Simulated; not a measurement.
# Bi4Y3Pd2Ir3B, r2SCAN: a self-consistent calculation at fixed positions

Program: an electronic-structure code (development build), plane waves with its own PAW datasets. The cell is a stack of two films. It was generated, and needn't be a real material.

## Input

Lengths are in Å, energies in eV and positions fractional. Keys for the starting density, mixing and convergence are left out.

```yaml
crystal:
  lattice:
    - [4.413096, -0.031899, -0.09252]
    - [-0.031899, 4.357285, 0.056912]
    - [-0.323269, 0.198852, 15.424265]
  atoms:
    - { symbol: Bi, position: [0.727343, 0.92529, 0.618802] }
    - { symbol: Bi, position: [0.199084, 0.42273, 0.187353] }
    - { symbol: "Y", position: [0.19522, 0.410578, 0.579133] }
    - { symbol: "Y", position: [0.715971, 0.958434, 0.226249] }
    - { symbol: Bi, position: [0.214491, 0.948354, 0.390048] }
    - { symbol: Bi, position: [0.725671, 0.418402, 0.400929] }
    - { symbol: Pd, position: [0.200838, 0.906703, 0.066243] }
    - { symbol: Pd, position: [0.688991, 0.462507, 0.056789] }
    - { symbol: "Y", position: [0.340314, 0.472757, 0.774418] }
    - { symbol: Ir, position: [0.833546, 0.970063, 0.77724] }
    - { symbol: Ir, position: [0.333071, 0.983261, 0.906471] }
    - { symbol: Ir, position: [0.826261, 0.476776, 0.913853] }
    - { symbol: B, position: [0.849023, 0.983402, 0.906422] }
kpoints:
  mp_grid: { grid: [4, 4, 2], shift: [0.0, 0.5, 0.0] }
magnetization:
  spin_polarized: false
scf:
  occupations: { method: gaussian, width: 0.0614 }
  lower_state_search: "off"
hamiltonian:
  pseudopotentials: { kind: paw }
  xc: r2scan
basis:
  ecutwfc: 500
```

## Result

- Free energy: -111199.7154 eV per cell, -8553.8243 eV per atom (its zero depends on the PAW datasets)
- Energy extrapolated to zero smearing: -111199.7066 eV per cell
- Valence electrons: 183
- k-points at the start of the run: 16
- Spin: not polarised

Electrons near each atom are the smooth valence density's integral over a sphere (radii in Å: Bi 1.40, Y 1.40, Pd 1.40, Ir 1.40, B 1.15). The spheres may overlap, only waves up to 11 Å⁻¹ are summed, and the values aren't ionic charges.

| Atom | Electrons |
|---|---|
| Bi 1 | 13.16 |
| Bi 2 | 13.01 |
| Y 3 | 8.85 |
| Y 4 | 8.82 |
| Bi 5 | 12.95 |
| Bi 6 | 12.94 |
| Pd 7 | 17.22 |
| Pd 8 | 17.32 |
| Y 9 | 8.87 |
| Ir 10 | 16.21 |
| Ir 11 | 15.94 |
| Ir 12 | 16.05 |
| B 13 | 3.23 |

Long-wave Fourier components of the smooth valence density, as its integral over the cell times exp(-iG·r), in electrons:

| h k l | d, Å | Re | Im |
|---|---|---|---|
| 0 0 1 | 15.410 | 31.8 | 6.21 |
| 0 0 2 | 7.705 | 9.00 | 7.53 |
| 0 0 3 | 5.137 | -0.89 | -10.1 |
| 1 0 0 | 4.410 | 5.85 | 7.65 |
| 0 1 0 | 4.356 | 7.63 | 1.54 |
| 1 0 -1 | 4.287 | 13.1 | -3.29 |
| 0 1 1 | 4.220 | -8.29 | 15.4 |
| 1 0 1 | 4.194 | -13.6 | -1.74 |
| 0 1 -1 | 4.164 | -0.09 | -7.69 |
| 1 0 -2 | 3.898 | 1.65 | -3.10 |
| 0 0 4 | 3.853 | -25.2 | -3.28 |
| 0 1 2 | 3.834 | -7.39 | 6.07 |
| 1 0 2 | 3.760 | -6.65 | -3.05 |
| 0 1 -2 | 3.751 | -14.4 | -5.03 |

This state isn't known to be the ground state.
